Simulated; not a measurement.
# Fe2DySi2, PBE: a self-consistent calculation at fixed positions

Program: an electronic-structure code (development build), plane waves with its own PAW datasets. The cell is a known structure type with other elements put in, then strained and with its atoms displaced. It was generated, and needn't be a real material.

## Input

Lengths are in Å, energies in eV and positions fractional. Keys for the starting density, mixing and convergence are left out.

```yaml
crystal:
  lattice:
    - [-0.024413, 3.708724, 0.064421]
    - [3.815924, -0.024413, 0.006978]
    - [1.886455, 1.756283, -5.113394]
  atoms:
    - { symbol: Fe, position: [0.754859, 0.258199, 0.495583] }
    - { symbol: Fe, position: [0.246546, 0.752148, 0.505675] }
    - { symbol: Dy, position: [0.004721, 0.001232, 0.998274] }
    - { symbol: Si, position: [0.377232, 0.364557, 0.245627] }
    - { symbol: Si, position: [0.631008, 0.624379, 0.752799] }
kpoints:
  mp_grid: { grid: [5, 5, 4], shift: [0.0, 0.0, 0.0] }
magnetization:
  spin_polarized: false
scf:
  occupations: { method: tetrahedron }
  lower_state_search: "off"
hamiltonian:
  pseudopotentials: { kind: paw }
  xc: pbe
basis:
  ecutwfc: 420
```

## Result

- Free energy: -20836.6275 eV per cell, -4167.3255 eV per atom (its zero depends on the PAW datasets)
- Valence electrons: 60
- k-points at the start of the run: 51
- Spin: not polarised

Electrons near each atom are the smooth valence density's integral over a sphere (radii in Å: Fe 1.40, Dy 1.40, Si 1.40). The spheres may overlap, only waves up to 11 Å⁻¹ are summed, and the values aren't ionic charges.

| Atom | Electrons |
|---|---|
| Fe 1 | 16.22 |
| Fe 2 | 16.23 |
| Dy 3 | 18.03 |
| Si 4 | 3.94 |
| Si 5 | 3.96 |

Long-wave Fourier components of the smooth valence density, as its integral over the cell times exp(-iG·r), in electrons:

| h k l | d, Å | Re | Im |
|---|---|---|---|
| 0 0 1 | 5.147 | -11.6 | 0.29 |
| 0 1 0 | 3.582 | 11.5 | -0.18 |
| 0 1 1 | 3.573 | 11.4 | -0.05 |
| 1 0 0 | 3.526 | 12.5 | -0.36 |
| 1 0 1 | 3.450 | 11.8 | -0.22 |
| 1 -1 0 | 2.676 | -8.27 | -0.96 |
| 1 1 1 | 2.642 | -8.28 | 0.59 |
| 0 0 2 | 2.573 | 30.5 | 0.06 |
| 1 0 -1 | 2.562 | 10.8 | -0.48 |
| 0 1 -1 | 2.556 | 13.1 | -0.20 |
| 0 1 2 | 2.546 | 12.9 | 0.16 |
| 1 0 2 | 2.476 | 10.8 | -0.09 |
| 1 -1 -1 | 2.396 | 30.1 | 0.29 |
| 1 1 0 | 2.376 | 29.8 | -1.11 |

This state isn't known to be the ground state.
